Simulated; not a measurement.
# Si4Ru2Pr2, a composed functional: a self-consistent calculation at fixed positions

Program: an electronic-structure code (development build), plane waves with its own PAW datasets. The cell is a slab in vacuum. It was generated, and needn't be a real material.

## Input

Lengths are in Å, energies in eV and positions fractional. Keys for the starting density, mixing and convergence are left out.

```yaml
crystal:
  lattice:
    - [4.39371, 0.0, 0.0]
    - [1.787673, 8.866698, 0.0]
    - [0.0, 0.0, 13.859014]
  atoms:
    - { symbol: Si, position: [0.96837, 0.07397, 0.2234] }
    - { symbol: Si, position: [0.933833, 0.091397, 0.04027] }
    - { symbol: Ru, position: [0.102565, 0.639522, 0.029336] }
    - { symbol: Ru, position: [0.803536, 0.570885, 0.220504] }
    - { symbol: Pr, position: [0.364943, 0.303173, 0.138301] }
    - { symbol: Pr, position: [0.569307, 0.895671, 0.110929] }
    - { symbol: Si, position: [0.64336, 0.566442, 0.06144] }
    - { symbol: Si, position: [0.270575, 0.651648, 0.19673] }
kpoints:
  mp_grid: { grid: [4, 2, 1], shift: [0.5, 0.0, 0.0] }
magnetization:
  spin_polarized: false
scf:
  occupations: { method: fermi_dirac }
  lower_state_search: "off"
hamiltonian:
  pseudopotentials: { kind: paw }
  xc: { exchange: { b88: 0.22, slater: 0.78 }, correlation: pbe }
basis:
  ecutwfc: 420
```

## Result

- Free energy: -27400.5737 eV per cell, -3425.0717 eV per atom (its zero depends on the PAW datasets)
- Energy extrapolated to zero smearing: -27400.0961 eV per cell
- Valence electrons: 74
- k-points at the start of the run: 4
- Spin: not polarised

Electrons near each atom are the smooth valence density's integral over a sphere (radii in Å: Si 1.40, Ru 1.40, Pr 1.40). The spheres may overlap, only waves up to 11 Å⁻¹ are summed, and the values aren't ionic charges.

| Atom | Electrons |
|---|---|
| Si 1 | 2.96 |
| Si 2 | 3.07 |
| Ru 3 | 15.16 |
| Ru 4 | 15.22 |
| Pr 5 | 10.32 |
| Pr 6 | 10.42 |
| Si 7 | 3.79 |
| Si 8 | 3.64 |

Long-wave Fourier components of the smooth valence density, as the integral over the cell of the density times exp(-iG·r), in electrons:

| h k l | d, Å | Re | Im |
|---|---|---|---|
| 0 0 1 | 13.859 | 44.7 | -45.2 |
| 0 1 0 | 8.867 | -16.8 | 14.9 |
| 0 1 1 | 7.469 | -1.70 | 21.9 |
| 0 1 -1 | 7.469 | -13.3 | -0.37 |
| 0 0 2 | 6.929 | -0.30 | -38.6 |
| 0 1 2 | 5.460 | 8.15 | 9.73 |
| 0 1 -2 | 5.460 | 0.49 | 1.66 |
| 0 0 3 | 4.620 | -8.50 | -8.69 |
| 0 2 0 | 4.433 | 4.25 | -16.4 |
| 1 0 0 | 4.307 | 3.50 | 2.47 |
| 0 2 1 | 4.223 | -8.43 | -13.6 |
| 0 2 -1 | 4.223 | 6.40 | -3.69 |
| 1 1 0 | 4.215 | -14.6 | 6.84 |
| 1 0 1 | 4.113 | 9.06 | -3.33 |

This state isn't known to be the ground state. Spin polarisation was switched off, and a magnetic state may lie much lower.
